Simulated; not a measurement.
# Er2O8Cr2, PBE: a self-consistent calculation at fixed positions

Program: an electronic-structure code (development build), plane waves with its own PAW datasets. The cell is strained, with displaced atoms. It was generated, and needn't be a real material.

## Input

Lengths are in Å, energies in eV and positions fractional. Keys for the starting density, mixing and convergence are left out.

```yaml
crystal:
  lattice:
    - [-3.595193, 3.679093, 3.099211]
    - [3.646461, -3.589011, 3.054996]
    - [3.54953, 3.543348, -2.996591]
  atoms:
    - { symbol: Er, position: [0.878522, 0.140317, 0.770838] }
    - { symbol: Er, position: [0.140897, 0.889946, 0.251284] }
    - { symbol: O, position: [0.644748, 0.191532, 0.444101] }
    - { symbol: O, position: [0.194546, 0.249385, 0.563063] }
    - { symbol: O, position: [0.266014, 0.185265, 0.051381] }
    - { symbol: O, position: [0.228134, 0.649776, 0.962568] }
    - { symbol: O, position: [0.365488, 0.811816, 0.576246] }
    - { symbol: O, position: [0.80193, 0.37942, 0.065864] }
    - { symbol: O, position: [0.728229, 0.809602, 0.939553] }
    - { symbol: O, position: [0.797043, 0.736449, 0.426555] }
    - { symbol: Cr, position: [0.634393, 0.387958, 0.255844] }
    - { symbol: Cr, position: [0.385441, 0.630347, 0.766423] }
kpoints:
  mp_grid: { grid: [4, 4, 4], shift: [0.0, 0.0, 0.5] }
magnetization:
  spin_polarized: false
scf:
  occupations: { method: fermi_dirac }
  lower_state_search: "off"
hamiltonian:
  pseudopotentials: { kind: paw }
  xc: pbe
basis:
  ecutwfc: 420
```

## Result

- Free energy: -35476.4275 eV per cell, -2956.3690 eV per atom (its zero depends on the PAW datasets)
- Energy extrapolated to zero smearing: -35475.8348 eV per cell
- Valence electrons: 120
- k-points at the start of the run: 32
- Spin: not polarised

Electrons near each atom are the smooth valence density's integral over a sphere (radii in Å: Er 1.40, O 0.95, Cr 1.40). The spheres may overlap, only waves up to 11 Å⁻¹ are summed, and the values aren't ionic charges.

| Atom | Electrons |
|---|---|
| Er 1 | 20.07 |
| Er 2 | 20.09 |
| O 3 | 5.64 |
| O 4 | 5.63 |
| O 5 | 5.66 |
| O 6 | 5.73 |
| O 7 | 5.65 |
| O 8 | 5.72 |
| O 9 | 5.74 |
| O 10 | 5.69 |
| Cr 11 | 15.66 |
| Cr 12 | 15.81 |

Long-wave Fourier components of the smooth valence density, as its integral over the cell times exp(-iG·r), in electrons:

| h k l | d, Å | Re | Im |
|---|---|---|---|
| 1 -1 0 | 5.130 | -1.14 | 0.03 |
| 0 0 1 | 5.063 | 3.63 | -0.53 |
| 1 0 0 | 4.751 | 5.92 | -0.50 |
| 0 1 0 | 4.715 | 9.40 | -0.90 |
| 1 0 -1 | 4.638 | 8.26 | 0.22 |
| 0 1 -1 | 4.617 | -9.17 | 0.70 |
| 1 -1 1 | 3.610 | -58.1 | 2.95 |
| 1 -1 -1 | 3.597 | 57.9 | 4.52 |
| 1 1 -1 | 3.076 | 3.52 | -0.96 |
| 2 -1 0 | 2.891 | 0.65 | -0.97 |
| 1 0 1 | 2.885 | 1.93 | -0.80 |
| 0 1 1 | 2.874 | -1.00 | 0.33 |
| 1 -2 0 | 2.867 | 2.30 | -1.16 |
| 2 -1 -1 | 2.862 | -5.83 | 0.82 |

This state isn't known to be the ground state.
